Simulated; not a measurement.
# Mn4C4O12, PBE +U: a self-consistent calculation at fixed positions

Program: an electronic-structure code (development build), plane waves with its own PAW datasets. The cell is a known structure type with other elements put in, at an estimated volume. It was generated, and needn't be a real material.

## Input

Lengths are in Å, energies in eV and positions fractional. Keys for the starting density, mixing and convergence are left out.

```yaml
crystal:
  lattice:
    - [8.78975468, 0.0, 0.0]
    - [-2.19743867, 3.80607647, 0.0]
    - [-2.19743867, 1.26868852, 4.27615141]
  atoms:
    - { symbol: Mn, position: [0.0, 0.0, 0.0], spin: 4.5 }
    - { symbol: Mn, position: [0.5, 0.0, 0.0], spin: 4.5 }
    - { symbol: Mn, position: [0.25, 0.5, 0.5], spin: 4.5 }
    - { symbol: Mn, position: [0.75, 0.5, 0.5], spin: -4.5 }
    - { symbol: C, position: [0.125, 0.75, 0.75] }
    - { symbol: C, position: [0.625, 0.75, 0.75] }
    - { symbol: C, position: [0.375, 0.25, 0.25] }
    - { symbol: C, position: [0.875, 0.25, 0.25] }
    - { symbol: O, position: [0.26875, 0.75, 0.75] }
    - { symbol: O, position: [0.76875, 0.75, 0.75] }
    - { symbol: O, position: [0.125, 0.0375, 0.75] }
    - { symbol: O, position: [0.625, 0.0375, 0.75] }
    - { symbol: O, position: [0.48125, 0.4625, 0.75] }
    - { symbol: O, position: [0.98125, 0.4625, 0.75] }
    - { symbol: O, position: [0.23125, 0.25, 0.25] }
    - { symbol: O, position: [0.73125, 0.25, 0.25] }
    - { symbol: O, position: [0.375, 0.9625, 0.25] }
    - { symbol: O, position: [0.875, 0.9625, 0.25] }
    - { symbol: O, position: [0.01875, 0.5375, 0.25] }
    - { symbol: O, position: [0.51875, 0.5375, 0.25] }
kpoints:
  mp_grid: { grid: [3, 5, 4], shift: [0.0, 0.5, 0.5] }
magnetization:
  spin_polarized: true
scf:
  occupations: { method: fermi_dirac }
hamiltonian:
  pseudopotentials: { kind: paw }
  xc: pbe
  hubbard:
    projectors: all-electron-ortho-atomic
    sites: [{ species: Mn, l: d, u_eff: 6.58 }]
total_charge: 1
basis:
  ecutwfc: 420
```

## Result

- Free energy: -23401.6121 eV per cell, -1170.0806 eV per atom (its zero depends on the PAW datasets)
- Energy extrapolated to zero smearing: -23401.5312 eV per cell
- Valence electrons: 147
- k-points at the start of the run: 30
- Spin: collinear
- Total spin moment of the cell: about 9.2 μB

Electrons near each atom are the smooth valence density's integral over a sphere (radii in Å: Mn 1.40, C 1.06, O 0.95). The spheres may overlap, only waves up to 11 Å⁻¹ are summed, and the values aren't ionic charges. The spin moments are the program's own, from other spheres that don't overlap.

| Atom | Electrons | Spin moment, μB |
|---|---|---|
| Mn 1 | 15.80 | 3.79 |
| Mn 2 | 15.80 | 3.79 |
| Mn 3 | 15.79 | 3.77 |
| Mn 4 | 15.82 | -3.82 |
| C 5 | 6.27 | 0.03 |
| C 6 | 6.27 | 0.01 |
| C 7 | 6.27 | 0.03 |
| C 8 | 6.27 | 0.01 |
| O 9 | 6.16 | 0.01 |
| O 10 | 6.16 | 0.00 |
| O 11 | 6.16 | 0.01 |
| O 12 | 6.17 | 0.00 |
| O 13 | 6.16 | 0.00 |
| O 14 | 6.16 | 0.01 |
| O 15 | 6.16 | 0.01 |
| O 16 | 6.16 | 0.00 |
| O 17 | 6.16 | 0.01 |
| O 18 | 6.17 | 0.00 |
| O 19 | 6.16 | 0.00 |
| O 20 | 6.16 | 0.01 |

Long-wave Fourier components of the smooth valence density, as its integral over the cell times exp(-iG·r), in electrons:

| h k l | d, Å | Re | Im |
|---|---|---|---|
| 1 0 0 | 7.298 | 0.00 | 0.04 |
| 1 0 -1 | 4.255 | 0.00 | -0.03 |
| 1 -1 0 | 3.909 | 0.00 | -0.02 |
| 1 -1 -1 | 3.909 | 0.00 | 0.05 |
| 1 0 1 | 3.302 | 0.00 | -0.04 |
| 2 0 -1 | 3.273 | 24.5 | 0.00 |
| 2 -1 0 | 3.273 | 24.5 | 0.00 |
| 0 1 1 | 3.273 | 24.5 | 0.00 |
| 3 -1 -1 | 2.859 | 0.00 | -0.03 |
| 3 -1 0 | 2.510 | 0.00 | 0.04 |
| 0 1 -1 | 2.453 | 50.7 | 0.00 |
| 2 -1 -2 | 2.453 | 50.7 | 0.00 |
| 2 0 1 | 2.453 | 50.7 | 0.00 |
| 3 0 0 | 2.433 | 0.00 | -0.06 |

This state isn't known to be the ground state.
